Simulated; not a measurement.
# Rb2PtSi6, r2SCAN: a self-consistent calculation at fixed positions

Program: an electronic-structure code (development build), plane waves with its own PAW datasets. The cell is a known structure type with other elements put in, at an estimated volume. It was generated, and needn't be a real material.

## Input

Lengths are in Å, energies in eV and positions fractional. Keys for the starting density, mixing and convergence are left out.

```yaml
crystal:
  lattice:
    - [0.0, 4.470938, 4.470938]
    - [4.470938, 0.0, 4.470938]
    - [4.470938, 4.470938, 0.0]
  atoms:
    - { symbol: Rb, position: [0.25, 0.25, 0.25] }
    - { symbol: Rb, position: [0.75, 0.75, 0.75] }
    - { symbol: Pt, position: [0.0, 0.0, 0.0] }
    - { symbol: Si, position: [0.76, 0.24, 0.24] }
    - { symbol: Si, position: [0.24, 0.76, 0.24] }
    - { symbol: Si, position: [0.24, 0.76, 0.76] }
    - { symbol: Si, position: [0.76, 0.24, 0.76] }
    - { symbol: Si, position: [0.24, 0.24, 0.76] }
    - { symbol: Si, position: [0.76, 0.76, 0.24] }
kpoints:
  mp_grid: { grid: [4, 4, 4], shift: [0.0, 0.0, 0.0] }
magnetization:
  spin_polarized: false
scf:
  occupations: { method: fermi_dirac }
  lower_state_search: "off"
hamiltonian:
  pseudopotentials: { kind: paw }
  xc: r2scan
basis:
  ecutwfc: 500
```

## Result

- Free energy: -22915.6654 eV per cell, -2546.1850 eV per atom (its zero depends on the PAW datasets)
- Energy extrapolated to zero smearing: -22915.5634 eV per cell
- Valence electrons: 60
- k-points at the start of the run: 8
- Spin: not polarised

Electrons near each atom are the smooth valence density's integral over a sphere (radii in Å: Rb 1.40, Pt 1.40, Si 1.40). The spheres may overlap, only waves up to 11 Å⁻¹ are summed, and the values aren't ionic charges.

| Atom | Electrons |
|---|---|
| Rb 1 | 7.66 |
| Rb 2 | 7.66 |
| Pt 3 | 18.48 |
| Si 4 | 3.45 |
| Si 5 | 3.45 |
| Si 6 | 3.45 |
| Si 7 | 3.45 |
| Si 8 | 3.45 |
| Si 9 | 3.45 |

Long-wave Fourier components of the smooth valence density, as its integral over the cell times exp(-iG·r), in electrons:

| h k l | d, Å | Re | Im |
|---|---|---|---|
| 0 0 1 | 5.163 | 15.8 | 0.00 |
| 0 1 0 | 5.163 | 15.8 | 0.00 |
| 1 0 0 | 5.163 | 15.8 | 0.00 |
| 1 1 1 | 5.163 | 15.8 | 0.00 |
| 0 1 1 | 4.471 | 6.40 | 0.00 |
| 1 0 1 | 4.471 | 6.40 | 0.00 |
| 1 1 0 | 4.471 | 6.40 | 0.00 |
| 0 1 -1 | 3.161 | 17.9 | 0.00 |
| 1 0 -1 | 3.161 | 17.9 | 0.00 |
| 1 1 2 | 3.161 | 17.9 | 0.00 |
| 1 2 1 | 3.161 | 17.9 | 0.00 |
| 1 -1 0 | 3.161 | 17.9 | 0.00 |
| 2 1 1 | 3.161 | 17.9 | 0.00 |
| 0 1 2 | 2.696 | 9.79 | 0.00 |

This state isn't known to be the ground state.
